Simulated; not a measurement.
# Pu2Pt6, PBE +U: a self-consistent calculation at fixed positions

Program: an electronic-structure code (development build), plane waves with its own PAW datasets. The cell matches entry 1538579 of the Crystallography Open Database, at 1.015 times its volume per atom.

## Input

Lengths are in Å, energies in eV and positions fractional. Keys for the starting density, mixing and convergence are left out.

```yaml
crystal:
  lattice:
    - [4.12792579, 0.0, 4.12792579]
    - [0.0, 4.12792579, 0.0]
    - [4.12792579, 0.0, -4.12792579]
  atoms:
    - { symbol: Pu, position: [0.0, 0.0, 0.0], spin: 5.0 }
    - { symbol: Pu, position: [0.5, 0.0, 0.5], spin: 5.0 }
    - { symbol: Pt, position: [0.25, 0.5, 0.75] }
    - { symbol: Pt, position: [0.75, 0.5, 0.25] }
    - { symbol: Pt, position: [0.0, 0.0, 0.5] }
    - { symbol: Pt, position: [0.5, 0.0, 0.0] }
    - { symbol: Pt, position: [0.25, 0.5, 0.25] }
    - { symbol: Pt, position: [0.75, 0.5, 0.75] }
kpoints:
  mp_grid: { grid: [3, 4, 3], shift: [0.0, 0.0, 0.0] }
magnetization:
  spin_polarized: true
scf:
  occupations: { method: fermi_dirac, width: 0.0164 }
hamiltonian:
  pseudopotentials: { kind: paw }
  xc: pbe
  hubbard:
    projectors: all-electron-ortho-atomic
    sites: [{ species: Pu, l: f, u_eff: 5.57 }]
basis:
  ecutwfc: 420
```

## Result

- Free energy: -105284.4341 eV per cell, -13160.5543 eV per atom (its zero depends on the PAW datasets)
- Energy extrapolated to zero smearing: -105284.4310 eV per cell
- Valence electrons: 140
- k-points at the start of the run: 19 (the crystal's symmetry wasn't imposed)
- Spin: collinear
- Total spin moment of the cell: about 10.1 μB

Electrons near each atom are the smooth valence density's integral over a sphere (radii in Å: Pu 1.40, Pt 1.40). The spheres may overlap, only waves up to 11 Å⁻¹ are summed, and the values aren't ionic charges. The spin moments are the program's own, from other spheres that don't overlap.

| Atom | Electrons | Spin moment, μB |
|---|---|---|
| Pu 1 | 13.46 | 4.74 |
| Pu 2 | 13.46 | 4.74 |
| Pt 3 | 17.05 | -0.01 |
| Pt 4 | 17.05 | -0.01 |
| Pt 5 | 17.05 | -0.01 |
| Pt 6 | 17.05 | -0.01 |
| Pt 7 | 17.05 | -0.01 |
| Pt 8 | 17.05 | -0.01 |

Long-wave Fourier components of the smooth valence density, as the integral over the cell of the density times exp(-iG·r), in electrons:

| h k l | d, Å | Re | Im |
|---|---|---|---|
| 0 1 0 | 4.128 | -6.56 | 0.00 |
| 1 0 1 | 4.128 | -6.58 | 0.00 |
| 1 0 -1 | 4.128 | -6.58 | 0.00 |
| 0 0 2 | 2.919 | -6.82 | 0.00 |
| 1 1 1 | 2.919 | -6.83 | 0.00 |
| 1 1 -1 | 2.919 | -6.83 | 0.00 |
| 1 -1 1 | 2.919 | -6.83 | 0.00 |
| 1 -1 -1 | 2.919 | -6.83 | 0.00 |
| 2 0 0 | 2.919 | -6.82 | 0.00 |
| 0 1 2 | 2.383 | 60.4 | 0.00 |
| 0 1 -2 | 2.383 | 60.4 | 0.00 |
| 2 1 0 | 2.383 | 60.4 | 0.00 |
| 2 -1 0 | 2.383 | 60.4 | 0.00 |
| 1 1 2 | 2.207 | -0.02 | 0.00 |

This state isn't known to be the ground state. An open f shell has many self-consistent states, and a run often ends in a higher one.
